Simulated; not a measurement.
# Ru2As4, PBE: a self-consistent calculation at fixed positions

Program: an electronic-structure code (development build), plane waves with its own PAW datasets. The cell is strained, with displaced atoms. It was generated, and needn't be a real material.

## Input

Lengths are in Å, energies in eV and positions fractional. Keys for the starting density, mixing and convergence are left out.

```yaml
crystal:
  lattice:
    - [5.440425, -0.083303, 0.104494]
    - [-0.094898, 6.399861, 0.039627]
    - [0.057147, 0.019024, 2.997586]
  atoms:
    - { symbol: Ru, position: [0.985865, 0.994677, 0.085159] }
    - { symbol: Ru, position: [0.475042, 0.522322, 0.517002] }
    - { symbol: As, position: [0.173086, 0.395762, 0.001979] }
    - { symbol: As, position: [0.84935, 0.640989, 0.039273] }
    - { symbol: As, position: [0.620508, 0.126128, 0.47754] }
    - { symbol: As, position: [0.303987, 0.838774, 0.46448] }
kpoints:
  mp_grid: { grid: [4, 3, 6], shift: [0.0, 0.5, 0.0] }
magnetization:
  spin_polarized: false
scf:
  occupations: { method: fermi_dirac }
  lower_state_search: "off"
hamiltonian:
  pseudopotentials: { kind: paw }
  xc: pbe
basis:
  ecutwfc: 420
```

## Result

- Free energy: -31182.6766 eV per cell, -5197.1128 eV per atom (its zero depends on the PAW datasets)
- Energy extrapolated to zero smearing: -31182.6611 eV per cell
- Valence electrons: 92
- k-points at the start of the run: 38
- Spin: not polarised

Electrons near each atom are the smooth valence density's integral over a sphere (radii in Å: Ru 1.40, As 1.40). The spheres may overlap, only waves up to 11 Å⁻¹ are summed, and the values aren't ionic charges.

| Atom | Electrons |
|---|---|
| Ru 1 | 15.29 |
| Ru 2 | 15.56 |
| As 3 | 14.42 |
| As 4 | 14.27 |
| As 5 | 14.06 |
| As 6 | 14.46 |

Long-wave Fourier components of the smooth valence density, as its integral over the cell times exp(-iG·r), in electrons:

| h k l | d, Å | Re | Im |
|---|---|---|---|
| 0 1 0 | 6.397 | -2.46 | 6.52 |
| 1 0 0 | 5.436 | -0.02 | -5.22 |
| 1 -1 0 | 4.206 | 5.47 | 1.53 |
| 1 1 0 | 4.081 | 8.59 | 8.48 |
| 0 2 0 | 3.199 | 15.8 | -3.27 |
| 0 0 1 | 2.996 | -1.28 | -10.1 |
| 1 -2 0 | 2.794 | -27.9 | -6.50 |
| 0 1 1 | 2.727 | -5.78 | -6.70 |
| 1 2 0 | 2.721 | 31.1 | 5.44 |
| 2 0 0 | 2.718 | 1.81 | 2.02 |
| 0 1 -1 | 2.699 | -10.9 | 5.10 |
| 1 0 1 | 2.667 | 36.3 | -1.75 |
| 1 0 -1 | 2.582 | 32.8 | 8.12 |
| 2 -1 0 | 2.529 | 25.1 | 0.03 |

This state isn't known to be the ground state.
